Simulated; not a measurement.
# P2SCo2, r2SCAN: a self-consistent calculation at fixed positions

Program: an electronic-structure code (development build), plane waves with its own PAW datasets. The cell is a crystal's, with a point defect. It was generated, and needn't be a real material.

## Input

Lengths are in Å, energies in eV and positions fractional. Keys for the starting density, mixing and convergence are left out.

```yaml
crystal:
  lattice:
    - [0.011065, 3.745695, 0.031486]
    - [3.777837, 0.011065, -0.007199]
    - [1.903155, 1.84031, -4.506968]
  atoms:
    - { symbol: P, position: [0.380796, 0.383848, 0.255014] }
    - { symbol: P, position: [0.553374, 0.626136, 0.778691] }
    - { symbol: S, position: [0.669102, 0.194434, 0.613103] }
    - { symbol: Co, position: [0.252568, 0.824423, 0.463867] }
    - { symbol: Co, position: [0.036206, 0.014982, 0.016909] }
kpoints:
  mp_grid: { grid: [5, 5, 4], shift: [0.5, 0.0, 0.0] }
magnetization:
  spin_polarized: false
scf:
  occupations: { method: fermi_dirac }
  lower_state_search: "off"
hamiltonian:
  pseudopotentials: { kind: paw }
  xc: r2scan
basis:
  ecutwfc: 500
```

## Result

- Free energy: -12682.2417 eV per cell, -2536.4483 eV per atom (its zero depends on the PAW datasets)
- Energy extrapolated to zero smearing: -12682.1716 eV per cell
- Valence electrons: 50
- k-points at the start of the run: 51
- Spin: not polarised

Electrons near each atom are the smooth valence density's integral over a sphere (radii in Å: P 1.39, S 1.32, Co 1.39). The spheres may overlap, only waves up to 11 Å⁻¹ are summed, and the values aren't ionic charges.

| Atom | Electrons |
|---|---|
| P 1 | 5.36 |
| P 2 | 5.67 |
| S 3 | 5.96 |
| Co 4 | 17.48 |
| Co 5 | 16.41 |

Long-wave Fourier components of the smooth valence density, as its integral over the cell times exp(-iG·r), in electrons:

| h k l | d, Å | Re | Im |
|---|---|---|---|
| 0 0 1 | 4.519 | -2.36 | -2.34 |
| 0 1 1 | 3.490 | 7.74 | -12.4 |
| 1 0 0 | 3.481 | 7.49 | -14.7 |
| 0 1 0 | 3.481 | 17.3 | 7.96 |
| 1 0 1 | 3.439 | 6.64 | 5.43 |
| 1 1 1 | 2.668 | -0.21 | -2.00 |
| 1 -1 0 | 2.652 | 1.46 | -6.48 |
| 1 0 -1 | 2.367 | 15.8 | 8.99 |
| 0 1 2 | 2.360 | 10.2 | 6.65 |
| 0 1 -1 | 2.351 | 3.64 | -7.40 |
| 1 0 2 | 2.328 | 16.8 | -13.5 |
| 1 1 0 | 2.307 | 21.0 | -7.41 |
| 1 -1 -1 | 2.302 | 22.6 | 3.25 |
| 1 1 2 | 2.288 | 20.9 | -6.57 |

This state isn't known to be the ground state.
